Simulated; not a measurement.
# Sc2O4Cu2, r2SCAN +U: a self-consistent calculation at fixed positions

Program: an electronic-structure code (development build), plane waves with its own PAW datasets. The cell matches entry 1531592 of the Crystallography Open Database, at 0.994 times its volume per atom.

## Input

Lengths are in Å, energies in eV and positions fractional. Keys for the starting density, mixing and convergence are left out.

```yaml
crystal:
  lattice:
    - [3.23007993, 0.0, 0.0]
    - [-1.61503997, 2.79733006, 0.0]
    - [0.0, 0.0, 11.34485111]
  atoms:
    - { symbol: Sc, position: [0.0, 0.0, 0.0] }
    - { symbol: Sc, position: [0.0, 0.0, 0.5] }
    - { symbol: O, position: [0.3333, 0.6667, 0.0894] }
    - { symbol: O, position: [0.6666, 0.3333, 0.5894] }
    - { symbol: O, position: [0.3333, 0.6667, 0.4106] }
    - { symbol: O, position: [0.6667, 0.3334, 0.9106] }
    - { symbol: Cu, position: [0.3333, 0.6667, 0.25] }
    - { symbol: Cu, position: [0.6666, 0.3333, 0.75] }
kpoints:
  mp_grid: { grid: [6, 6, 2], shift: [0.0, 0.0, 0.5] }
magnetization:
  spin_polarized: true
scf:
  occupations: { method: fermi_dirac }
hamiltonian:
  pseudopotentials: { kind: paw }
  xc: r2scan
  hubbard:
    projectors: all-electron-ortho-atomic
    sites: [{ species: Cu, l: d, u_eff: 3.66 }]
basis:
  ecutwfc: 500
```

## Result

- Free energy: -19827.3467 eV per cell, -2478.4183 eV per atom (its zero depends on the PAW datasets)
- Energy extrapolated to zero smearing: -19827.3467 eV per cell
- Valence electrons: 84
- k-points at the start of the run: 36
- Spin: collinear, with every site's spin moment under 0.01 μB

Electrons near each atom are the smooth valence density's integral over a sphere (radii in Å: Sc 1.40, O 0.95, Cu 1.40). The spheres may overlap, only waves up to 11 Å⁻¹ are summed, and the values aren't ionic charges.

| Atom | Electrons |
|---|---|
| Sc 1 | 9.89 |
| Sc 2 | 9.89 |
| O 3 | 5.81 |
| O 4 | 5.81 |
| O 5 | 5.81 |
| O 6 | 5.81 |
| Cu 7 | 19.10 |
| Cu 8 | 19.10 |

Long-wave Fourier components of the smooth valence density, as its integral over the cell times exp(-iG·r), in electrons:

| h k l | d, Å | Re | Im |
|---|---|---|---|
| 0 0 2 | 5.672 | -7.15 | 0.00 |
| 0 0 4 | 2.836 | 29.7 | 0.00 |
| 1 -1 0 | 2.797 | -11.0 | -0.01 |
| 1 0 0 | 2.797 | -11.0 | -0.01 |
| 0 1 0 | 2.797 | -11.0 | 0.00 |
| 1 -1 1 | 2.716 | 31.8 | 0.01 |
| 1 -1 -1 | 2.716 | -31.8 | -0.01 |
| 1 0 1 | 2.716 | -31.8 | -0.01 |
| 1 0 -1 | 2.716 | 31.8 | 0.01 |
| 0 1 1 | 2.716 | 31.8 | 0.00 |
| 0 1 -1 | 2.716 | -31.9 | 0.00 |
| 1 -1 2 | 2.509 | 20.5 | 0.00 |
| 1 -1 -2 | 2.509 | 20.5 | 0.00 |
| 1 0 2 | 2.509 | 20.5 | 0.01 |

This state isn't known to be the ground state.
